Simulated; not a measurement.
# Bi2O4ClEu, r2SCAN: a self-consistent calculation at fixed positions

Program: an electronic-structure code (development build), plane waves with its own PAW datasets. The cell is strained, with displaced atoms. It was generated, and needn't be a real material. It carries a charge of +1 e.

## Input

Lengths are in Å, energies in eV and positions fractional. Keys for the starting density, mixing and convergence are left out.

```yaml
crystal:
  lattice:
    - [3.98268, -0.097947, -0.026061]
    - [-0.097947, 3.639543, 0.063371]
    - [-0.059987, 0.145871, 9.389921]
  atoms:
    - { symbol: Bi, position: [0.478205, 0.529627, 0.735113] }
    - { symbol: Bi, position: [0.489374, 0.542001, 0.285164] }
    - { symbol: O, position: [0.522321, 0.072413, 0.866833] }
    - { symbol: O, position: [0.977313, 0.463236, 0.837052] }
    - { symbol: O, position: [0.536841, 0.932677, 0.174164] }
    - { symbol: O, position: [0.047586, 0.539784, 0.17429] }
    - { symbol: Cl, position: [0.092028, 0.944628, 0.514224] }
    - { symbol: Eu, position: [0.049001, 0.943588, 0.000781] }
kpoints:
  mp_grid: { grid: [5, 5, 2], shift: [0.0, 0.0, 0.5] }
magnetization:
  spin_polarized: false
scf:
  occupations: { method: cold, width: 0.0295 }
hamiltonian:
  pseudopotentials: { kind: paw }
  xc: r2scan
total_charge: 1
basis:
  ecutwfc: 500
```

## Result

- Free energy: -36964.8842 eV per cell, -4620.6105 eV per atom (its zero depends on the PAW datasets)
- Energy extrapolated to zero smearing: -36964.8840 eV per cell
- Valence electrons: 77
- k-points at the start of the run: 25
- Spin: not polarised

Electrons near each atom are the smooth valence density's integral over a sphere (radii in Å: Bi 1.40, O 0.95, Cl 1.28, Eu 1.40). The spheres may overlap, only waves up to 11 Å⁻¹ are summed, and the values aren't ionic charges.

| Atom | Electrons |
|---|---|
| Bi 1 | 12.71 |
| Bi 2 | 13.34 |
| O 3 | 5.73 |
| O 4 | 5.69 |
| O 5 | 5.92 |
| O 6 | 5.73 |
| Cl 7 | 6.10 |
| Eu 8 | 14.65 |

Long-wave Fourier components of the smooth valence density, as the integral over the cell of the density times exp(-iG·r), in electrons:

| h k l | d, Å | Re | Im |
|---|---|---|---|
| 0 0 1 | 9.386 | 17.2 | -0.30 |
| 0 0 2 | 4.693 | -11.9 | 2.96 |
| 1 0 0 | 3.978 | -4.54 | -7.05 |
| 1 0 -1 | 3.678 | 9.67 | -0.83 |
| 1 0 1 | 3.648 | 8.59 | 0.80 |
| 0 1 0 | 3.635 | -4.16 | 9.37 |
| 0 1 1 | 3.427 | 15.1 | 0.52 |
| 0 1 -1 | 3.353 | 3.43 | 1.68 |
| 0 0 3 | 3.128 | -4.01 | 3.80 |
| 1 0 -2 | 3.052 | 27.3 | -0.55 |
| 1 0 2 | 3.017 | 23.4 | -6.45 |
| 0 1 2 | 2.920 | 32.5 | -1.95 |
| 0 1 -2 | 2.829 | 21.6 | 2.16 |
| 1 -1 0 | 2.755 | 6.26 | -1.46 |

This state isn't known to be the ground state. Spin polarisation was switched off, and a magnetic state may lie much lower.
